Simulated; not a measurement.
# RhBr6YSr, r2SCAN: a self-consistent calculation at fixed positions

Program: an electronic-structure code (development build), plane waves with its own PAW datasets. The cell is a crystal's, with a point defect. It was generated, and needn't be a real material.

## Input

Lengths are in Å, energies in eV and positions fractional. Keys for the starting density, mixing and convergence are left out.

```yaml
crystal:
  lattice:
    - [-6.0e-06, 5.167087, 5.165275]
    - [5.17156, -0.000988, 5.166256]
    - [5.169484, 5.165993, 0.001088]
  atoms:
    - { symbol: Rh, position: [0.003701, 0.99372, 0.009744] }
    - { symbol: Br, position: [0.748761, 0.244882, 0.254376] }
    - { symbol: Br, position: [0.258297, 0.745419, 0.249245] }
    - { symbol: Br, position: [0.253807, 0.749044, 0.746198] }
    - { symbol: Br, position: [0.759484, 0.257378, 0.738438] }
    - { symbol: Br, position: [0.246585, 0.242406, 0.741228] }
    - { symbol: Br, position: [0.741266, 0.747142, 0.260326] }
    - { symbol: "Y", position: [0.503135, 0.512815, 0.487376] }
    - { symbol: Sr, position: [0.243915, 0.260716, 0.253288] }
kpoints:
  mp_grid: { grid: [3, 3, 3], shift: [0.0, 0.5, 0.5] }
magnetization:
  spin_polarized: false
scf:
  occupations: { method: fermi_dirac, width: 0.0133 }
  lower_state_search: "off"
hamiltonian:
  pseudopotentials: { kind: paw }
  xc: r2scan
total_charge: -1
basis:
  ecutwfc: 500
```

## Result

- Free energy: -30591.3763 eV per cell, -3399.0418 eV per atom (its zero depends on the PAW datasets)
- Energy extrapolated to zero smearing: -30591.3694 eV per cell
- Valence electrons: 81
- k-points at the start of the run: 14
- Spin: not polarised

Electrons near each atom are the smooth valence density's integral over a sphere (radii in Å: Rh 1.40, Br 1.40, Y 1.40, Sr 1.40). The spheres may overlap, only waves up to 11 Å⁻¹ are summed, and the values aren't ionic charges.

| Atom | Electrons |
|---|---|
| Rh 1 | 16.34 |
| Br 2 | 6.28 |
| Br 3 | 6.32 |
| Br 4 | 6.28 |
| Br 5 | 6.25 |
| Br 6 | 6.25 |
| Br 7 | 6.32 |
| Y 8 | 9.34 |
| Sr 9 | 7.85 |

Long-wave Fourier components of the smooth valence density, as its integral over the cell times exp(-iG·r), in electrons:

| h k l | d, Å | Re | Im |
|---|---|---|---|
| 0 1 0 | 5.969 | 5.70 | -6.17 |
| 1 0 0 | 5.967 | 6.29 | -7.63 |
| 1 1 1 | 5.967 | 7.47 | 6.95 |
| 0 0 1 | 5.965 | 4.77 | -9.02 |
| 0 1 1 | 5.170 | 26.1 | 0.76 |
| 1 0 1 | 5.167 | 26.0 | -0.42 |
| 1 1 0 | 5.165 | 26.1 | -1.69 |
| 1 -1 0 | 3.656 | 16.5 | 0.84 |
| 1 2 1 | 3.655 | 16.5 | -2.66 |
| 1 1 2 | 3.654 | 16.4 | -1.03 |
| 1 0 -1 | 3.654 | 16.5 | -0.85 |
| 2 1 1 | 3.653 | 16.5 | -1.36 |
| 0 1 -1 | 3.653 | 16.4 | 0.22 |
| 0 2 1 | 3.118 | 6.78 | 5.44 |

This state isn't known to be the ground state.
